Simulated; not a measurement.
# CdIr, PBE: a self-consistent calculation at fixed positions

Program: an electronic-structure code (development build), plane waves with its own PAW datasets. The cell is a known structure type with other elements put in, then strained and with its atoms displaced. It was generated, and needn't be a real material.

## Input

Lengths are in Å, energies in eV and positions fractional. Keys for the starting density, mixing and convergence are left out.

```yaml
crystal:
  lattice:
    - [3.05085, -0.043069, -0.075574]
    - [-0.043069, 3.107326, 0.004627]
    - [-0.090636, 0.005549, 3.883206]
  atoms:
    - { symbol: Cd, position: [0.000611, 0.93264, 0.053383] }
    - { symbol: Ir, position: [0.424227, 0.531735, 0.499991] }
kpoints:
  mp_grid: { grid: [6, 6, 5], shift: [0.5, 0.0, 0.0] }
magnetization:
  spin_polarized: false
scf:
  occupations: { method: gaussian, width: 0.0496 }
  lower_state_search: "off"
hamiltonian:
  pseudopotentials: { kind: paw }
  xc: pbe
basis:
  ecutwfc: 420
```

## Result

- Free energy: -20188.4422 eV per cell, -10094.2211 eV per atom (its zero depends on the PAW datasets)
- Energy extrapolated to zero smearing: -20188.4400 eV per cell
- Valence electrons: 37
- k-points at the start of the run: 90
- Spin: not polarised

Electrons near each atom are the smooth valence density's integral over a sphere (radii in Å: Cd 1.40, Ir 1.40). The spheres may overlap, only waves up to 11 Å⁻¹ are summed, and the values aren't ionic charges.

| Atom | Electrons |
|---|---|
| Cd 1 | 18.96 |
| Ir 2 | 15.78 |

Long-wave Fourier components of the smooth valence density, as its integral over the cell times exp(-iG·r), in electrons:

| h k l | d, Å | Re | Im |
|---|---|---|---|
| 0 0 1 | 3.880 | 2.43 | -5.14 |
| 0 1 0 | 3.106 | 2.47 | 7.72 |
| 1 0 0 | 3.047 | 4.60 | -4.72 |
| 1 0 -1 | 2.454 | 17.8 | 7.32 |
| 0 1 1 | 2.427 | 18.9 | -0.52 |
| 0 1 -1 | 2.423 | 15.7 | 6.25 |
| 1 0 1 | 2.342 | 16.9 | -0.27 |
| 1 -1 0 | 2.206 | 14.7 | -0.04 |
| 1 1 0 | 2.146 | 15.4 | 5.85 |
| 1 -1 -1 | 1.948 | 4.64 | -4.23 |
| 0 0 2 | 1.940 | 12.3 | -5.51 |
| 1 1 -1 | 1.904 | 1.29 | 4.52 |
| 1 -1 1 | 1.889 | 2.21 | -9.13 |
| 1 1 1 | 1.852 | 3.57 | -0.65 |

This state isn't known to be the ground state.
